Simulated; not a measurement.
# Ge2Cu4Se8Cd2S, r2SCAN: a self-consistent calculation at fixed positions

Program: an electronic-structure code (development build), plane waves with its own PAW datasets. The cell is a crystal's, with a point defect. It was generated, and needn't be a real material.

## Input

Lengths are in Å, energies in eV and positions fractional. Keys for the starting density, mixing and convergence are left out.

```yaml
crystal:
  lattice:
    - [-2.74287, 9.174137, 5.534918]
    - [5.969997, 0.08565, 0.11821]
    - [2.91417, 3.057128, -5.444403]
  atoms:
    - { symbol: Ge, position: [0.243825, 0.486246, 0.252133] }
    - { symbol: Ge, position: [0.75942, 0.488806, 0.7568] }
    - { symbol: Cu, position: [0.1419, 0.75928, 0.608563] }
    - { symbol: Cu, position: [0.634883, 0.720806, 0.138596] }
    - { symbol: Cu, position: [0.388012, 0.242888, 0.850465] }
    - { symbol: Cu, position: [0.88158, 0.255704, 0.353891] }
    - { symbol: Se, position: [0.200112, 0.393186, 0.941736] }
    - { symbol: Se, position: [0.715236, 0.427513, 0.437615] }
    - { symbol: Se, position: [0.281075, 0.123621, 0.602726] }
    - { symbol: Se, position: [0.789336, 0.155671, 0.065779] }
    - { symbol: Se, position: [0.437484, 0.887403, 0.200445] }
    - { symbol: Se, position: [0.939041, 0.842925, 0.685216] }
    - { symbol: Se, position: [0.078155, 0.59493, 0.322348] }
    - { symbol: Se, position: [0.558816, 0.61967, 0.827974] }
    - { symbol: Cd, position: [0.99441, 0.999688, 0.013668] }
    - { symbol: Cd, position: [0.483148, 0.966488, 0.515675] }
    - { symbol: S, position: [0.751545, 0.066243, 0.722148] }
kpoints:
  mp_grid: { grid: [2, 4, 3], shift: [0.5, 0.0, 0.5] }
magnetization:
  spin_polarized: false
scf:
  occupations: { method: cold, width: 0.1478 }
  lower_state_search: "off"
hamiltonian:
  pseudopotentials: { kind: paw }
  xc: r2scan
basis:
  ecutwfc: 500
```

## Result

- Free energy: -96398.0727 eV per cell, -5670.4749 eV per atom (its zero depends on the PAW datasets)
- Energy extrapolated to zero smearing: -96398.0791 eV per cell
- Valence electrons: 278
- k-points at the start of the run: 12
- Spin: not polarised

Electrons near each atom are the smooth valence density's integral over a sphere (radii in Å: Ge 1.40, Cu 1.40, Se 1.40, Cd 1.40, S 1.32). The spheres may overlap, only waves up to 11 Å⁻¹ are summed, and the values aren't ionic charges.

| Atom | Electrons |
|---|---|
| Ge 1 | 12.94 |
| Ge 2 | 13.05 |
| Cu 3 | 18.46 |
| Cu 4 | 18.39 |
| Cu 5 | 18.54 |
| Cu 6 | 18.42 |
| Se 7 | 15.04 |
| Se 8 | 15.23 |
| Se 9 | 15.17 |
| Se 10 | 15.19 |
| Se 11 | 15.05 |
| Se 12 | 15.04 |
| Se 13 | 15.21 |
| Se 14 | 15.10 |
| Cd 15 | 18.59 |
| Cd 16 | 18.80 |
| S 17 | 5.38 |

Long-wave Fourier components of the smooth valence density, as its integral over the cell times exp(-iG·r), in electrons:

| h k l | d, Å | Re | Im |
|---|---|---|---|
| 1 0 0 | 10.763 | 1.80 | 2.58 |
| 0 0 1 | 6.268 | -2.09 | 4.86 |
| 1 0 -1 | 5.522 | -17.1 | 14.0 |
| 2 0 0 | 5.382 | -7.03 | 2.07 |
| 0 1 0 | 5.338 | 3.23 | 1.56 |
| 1 0 1 | 5.316 | 6.13 | 0.57 |
| 0 1 1 | 5.213 | 0.48 | -0.98 |
| 1 -1 0 | 5.191 | -4.99 | 0.92 |
| 1 -1 -1 | 5.162 | 2.62 | -2.53 |
| 1 1 0 | 4.457 | -1.09 | -9.66 |
| 1 1 1 | 4.330 | -13.2 | 9.09 |
| 2 -1 -1 | 4.244 | -11.1 | 7.36 |
| 2 -1 0 | 4.211 | -11.0 | 0.15 |
| 2 0 -1 | 4.174 | 9.68 | 2.09 |

This state isn't known to be the ground state.
